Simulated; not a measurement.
# Bi4Pb2CdS8Os, a composed functional: a self-consistent calculation at fixed positions

Program: an electronic-structure code (development build), plane waves with its own PAW datasets. The cell is a crystal's, with a point defect. It was generated, and needn't be a real material.

## Input

Lengths are in Å, energies in eV and positions fractional. Keys for the starting density, mixing and convergence are left out.

```yaml
crystal:
  lattice:
    - [0.012824, 3.993511, 0.007309]
    - [6.540862, -1.975723, 0.014225]
    - [2.544377, -0.018897, -14.878336]
  atoms:
    - { symbol: Bi, position: [0.741539, 0.506004, 0.885416] }
    - { symbol: Bi, position: [0.329818, 0.496736, 0.119651] }
    - { symbol: Bi, position: [0.404602, 0.669705, 0.582125] }
    - { symbol: Bi, position: [0.592021, 0.292858, 0.453851] }
    - { symbol: Pb, position: [0.010661, 0.077289, 0.68871] }
    - { symbol: Pb, position: [0.987037, 0.891862, 0.305282] }
    - { symbol: Cd, position: [0.938053, 0.005038, 0.980599] }
    - { symbol: S, position: [0.638193, 0.26839, 0.016668] }
    - { symbol: S, position: [0.286412, 0.670561, 0.944896] }
    - { symbol: S, position: [0.177526, 0.2147, 0.848832] }
    - { symbol: S, position: [0.934504, 0.755156, 0.177908] }
    - { symbol: S, position: [0.028023, 0.999685, 0.475767] }
    - { symbol: S, position: [0.744114, 0.418255, 0.619139] }
    - { symbol: S, position: [0.356154, 0.627184, 0.387477] }
    - { symbol: S, position: [0.310626, 0.840547, 0.747649] }
    - { symbol: Os, position: [0.615304, 0.192287, 0.275861] }
kpoints:
  mp_grid: { grid: [5, 3, 2], shift: [0.5, 0.5, 0.5] }
magnetization:
  spin_polarized: false
scf:
  occupations: { method: fermi_dirac }
  lower_state_search: "off"
hamiltonian:
  pseudopotentials: { kind: paw }
  xc: { exchange: { b88: 0.85, rpw86: 0.15 }, correlation: vwn5 }
total_charge: -1
basis:
  ecutwfc: 420
```

## Result

- Free energy: -101521.5819 eV per cell, -6345.0989 eV per atom (its zero depends on the PAW datasets)
- Energy extrapolated to zero smearing: -101521.4764 eV per cell
- Valence electrons: 173
- k-points at the start of the run: 15
- Spin: not polarised

Electrons near each atom are the smooth valence density's integral over a sphere (radii in Å: Bi 1.40, Pb 1.40, Cd 1.40, S 1.32, Os 1.40). The spheres may overlap, only waves up to 11 Å⁻¹ are summed, and the values aren't ionic charges.

| Atom | Electrons |
|---|---|
| Bi 1 | 13.04 |
| Bi 2 | 12.69 |
| Bi 3 | 12.78 |
| Bi 4 | 12.84 |
| Pb 5 | 12.14 |
| Pb 6 | 12.29 |
| Cd 7 | 18.78 |
| S 8 | 5.58 |
| S 9 | 5.57 |
| S 10 | 5.52 |
| S 11 | 5.49 |
| S 12 | 5.39 |
| S 13 | 5.49 |
| S 14 | 5.33 |
| S 15 | 5.47 |
| Os 16 | 14.63 |

Long-wave Fourier components of the smooth valence density, as its integral over the cell times exp(-iG·r), in electrons:

| h k l | d, Å | Re | Im |
|---|---|---|---|
| 0 0 1 | 14.885 | 4.85 | -4.60 |
| 0 0 2 | 7.443 | 11.3 | 8.87 |
| 0 1 0 | 6.457 | 6.19 | -7.86 |
| 0 1 1 | 6.318 | -5.35 | -1.36 |
| 0 1 -1 | 5.594 | 2.78 | 2.87 |
| 0 1 2 | 5.335 | -1.37 | 8.41 |
| 0 0 3 | 4.962 | 18.9 | 19.7 |
| 0 1 -2 | 4.520 | -18.2 | -9.37 |
| 0 1 3 | 4.293 | 27.6 | 0.69 |
| 1 0 0 | 3.823 | 4.35 | 8.39 |
| 1 -1 0 | 3.808 | 19.5 | -4.89 |
| 1 0 1 | 3.744 | 21.5 | 12.3 |
| 1 -1 -1 | 3.736 | 22.3 | 0.24 |
| 0 0 4 | 3.721 | 4.42 | 8.28 |

This state isn't known to be the ground state.
